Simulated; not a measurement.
# PtMnF6, PBE with spin-orbit coupling: a self-consistent calculation at fixed positions

Program: an electronic-structure code (development build), plane waves with its own PAW datasets. The cell is a known structure type with other elements put in, at an estimated volume. It was generated, and needn't be a real material.

## Input

Lengths are in Å, energies in eV and positions fractional. Keys for the starting density, mixing and convergence are left out.

```yaml
crystal:
  lattice:
    - [5.0984208, 0.0, 0.0]
    - [-2.5492104, 4.41536496, 0.0]
    - [0.0, -2.94357327, 4.69394316]
  atoms:
    - { symbol: Pt, position: [0.0, 0.0, 0.0] }
    - { symbol: Mn, position: [0.5, 0.0, 0.5], spin: 4.5, spin_axis: [1.0, 0.0, 0.0] }
    - { symbol: F, position: [0.236, 0.876, 0.751] }
    - { symbol: F, position: [0.875, 0.111, 0.751] }
    - { symbol: F, position: [0.64, 0.515, 0.751] }
    - { symbol: F, position: [0.764, 0.124, 0.249] }
    - { symbol: F, position: [0.125, 0.889, 0.249] }
    - { symbol: F, position: [0.36, 0.485, 0.249] }
kpoints:
  mp_grid: { grid: [4, 5, 4], shift: [0.5, 0.0, 0.5] }
magnetization:
  noncollinear: true
  spin_orbit: true
scf:
  occupations: { method: fermi_dirac, width: 0.0227 }
hamiltonian:
  pseudopotentials: { kind: paw_fr }
  xc: pbe
basis:
  ecutwfc: 420
```

## Result

- Free energy: -21304.3305 eV per cell, -2663.0413 eV per atom (its zero depends on the PAW datasets)
- Energy extrapolated to zero smearing: -21304.3305 eV per cell
- Valence electrons: 75
- k-points at the start of the run: 40
- Spin: spinor wavefunctions
- Total spin moment of the cell: about (5.0, -0.1, 0.0) μB

Electrons near each atom are the smooth valence density's integral over a sphere (radii in Å: Pt 1.40, Mn 1.40, F 0.96). The spheres may overlap, only waves up to 11 Å⁻¹ are summed, and the values aren't ionic charges. The spin moments are the program's own, under a smooth weight round each atom that overlaps its neighbours', so an atom can show some of a neighbour's spin and they needn't add up to the total.

| Atom | Electrons | Spin moment (x, y, z), μB |
|---|---|---|
| Pt 1 | 17.70 | 0.19, -0.03, 0.00 |
| Mn 2 | 14.42 | 4.10, 0.00, 0.00 |
| F 3 | 6.75 | 0.21, -0.01, 0.00 |
| F 4 | 6.75 | 0.21, -0.01, 0.00 |
| F 5 | 6.75 | 0.21, -0.01, 0.00 |
| F 6 | 6.75 | 0.21, -0.01, 0.00 |
| F 7 | 6.75 | 0.21, -0.01, 0.00 |
| F 8 | 6.75 | 0.21, -0.01, 0.00 |

Long-wave Fourier components of the smooth valence density, as its integral over the cell times exp(-iG·r), in electrons:

| h k l | d, Å | Re | Im |
|---|---|---|---|
| 0 0 1 | 4.694 | 1.89 | 0.00 |
| 0 1 -1 | 4.213 | 3.32 | 0.00 |
| 1 0 0 | 4.213 | 3.32 | 0.00 |
| 1 -1 0 | 4.213 | 3.32 | 0.00 |
| 0 1 0 | 3.741 | 29.5 | 0.00 |
| 1 0 -1 | 3.741 | 29.5 | 0.00 |
| 1 -1 1 | 3.741 | 29.5 | 0.00 |
| 1 0 1 | 2.753 | 14.5 | 0.00 |
| 1 -1 -1 | 2.753 | 14.5 | 0.00 |
| 0 1 -2 | 2.753 | 14.5 | 0.00 |
| 1 1 -1 | 2.549 | 4.80 | 0.00 |
| 1 -2 1 | 2.549 | 4.80 | 0.00 |
| 2 -1 0 | 2.549 | 4.80 | 0.00 |
| 0 1 1 | 2.374 | -1.94 | 0.00 |

This state isn't known to be the ground state.
